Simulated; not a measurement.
# Nb5Te4, r2SCAN: a self-consistent calculation at fixed positions

Program: an electronic-structure code (development build), plane waves with its own PAW datasets. The cell matches entry 1522884 of the Crystallography Open Database, at 0.976 times its volume per atom.

## Input

Lengths are in Å, energies in eV and positions fractional. Keys for the starting density, mixing and convergence are left out.

```yaml
crystal:
  lattice:
    - [-5.07413875, 5.07413875, 1.84466344]
    - [5.07413875, -5.07413875, 1.84466344]
    - [5.07413875, 5.07413875, -1.84466344]
  atoms:
    - { symbol: Nb, position: [0.0, 0.0, 0.0] }
    - { symbol: Nb, position: [0.38, 0.31, 0.69] }
    - { symbol: Nb, position: [0.31, 0.62, 0.93] }
    - { symbol: Nb, position: [0.62, 0.69, 0.31] }
    - { symbol: Nb, position: [0.69, 0.38, 0.07] }
    - { symbol: Te, position: [0.28, 0.06, 0.34] }
    - { symbol: Te, position: [0.06, 0.72, 0.78] }
    - { symbol: Te, position: [0.72, 0.94, 0.66] }
    - { symbol: Te, position: [0.94, 0.28, 0.22] }
kpoints:
  mp_grid: { grid: [5, 5, 3], shift: [0.0, 0.0, 0.5] }
magnetization:
  spin_polarized: false
scf:
  occupations: { method: gaussian, width: 0.2888 }
  lower_state_search: "off"
hamiltonian:
  pseudopotentials: { kind: paw }
  xc: r2scan
basis:
  ecutwfc: 500
```

## Result

- Free energy: -50801.2414 eV per cell, -5644.5824 eV per atom (its zero depends on the PAW datasets)
- Energy extrapolated to zero smearing: -50801.1384 eV per cell
- Valence electrons: 129
- k-points at the start of the run: 38
- Spin: not polarised

Electrons near each atom are the smooth valence density's integral over a sphere (radii in Å: Nb 1.40, Te 1.40). The spheres may overlap, only waves up to 11 Å⁻¹ are summed, and the values aren't ionic charges.

| Atom | Electrons |
|---|---|
| Nb 1 | 11.51 |
| Nb 2 | 11.48 |
| Nb 3 | 11.48 |
| Nb 4 | 11.48 |
| Nb 5 | 11.48 |
| Te 6 | 14.42 |
| Te 7 | 14.42 |
| Te 8 | 14.42 |
| Te 9 | 14.42 |

Long-wave Fourier components of the smooth valence density, as its integral over the cell times exp(-iG·r), in electrons:

| h k l | d, Å | Re | Im |
|---|---|---|---|
| 0 0 1 | 7.176 | 13.8 | 0.00 |
| 1 -1 0 | 7.176 | 13.8 | 0.00 |
| 1 -1 -1 | 5.074 | -8.47 | 0.00 |
| 1 -1 1 | 5.074 | -8.47 | 0.00 |
| 0 0 2 | 3.588 | -22.5 | 0.00 |
| 2 -2 0 | 3.588 | -22.5 | 0.00 |
| 0 1 0 | 3.467 | 6.10 | 0.00 |
| 0 1 -1 | 3.467 | 6.10 | 0.00 |
| 1 0 0 | 3.467 | 6.10 | 0.00 |
| 1 0 -1 | 3.467 | 6.10 | 0.00 |
| 2 -2 -1 | 3.209 | 11.8 | 0.00 |
| 1 -1 -2 | 3.209 | -6.47 | 0.00 |
| 2 -2 1 | 3.209 | -6.47 | 0.00 |
| 1 -1 2 | 3.209 | 11.8 | 0.00 |

This state isn't known to be the ground state.
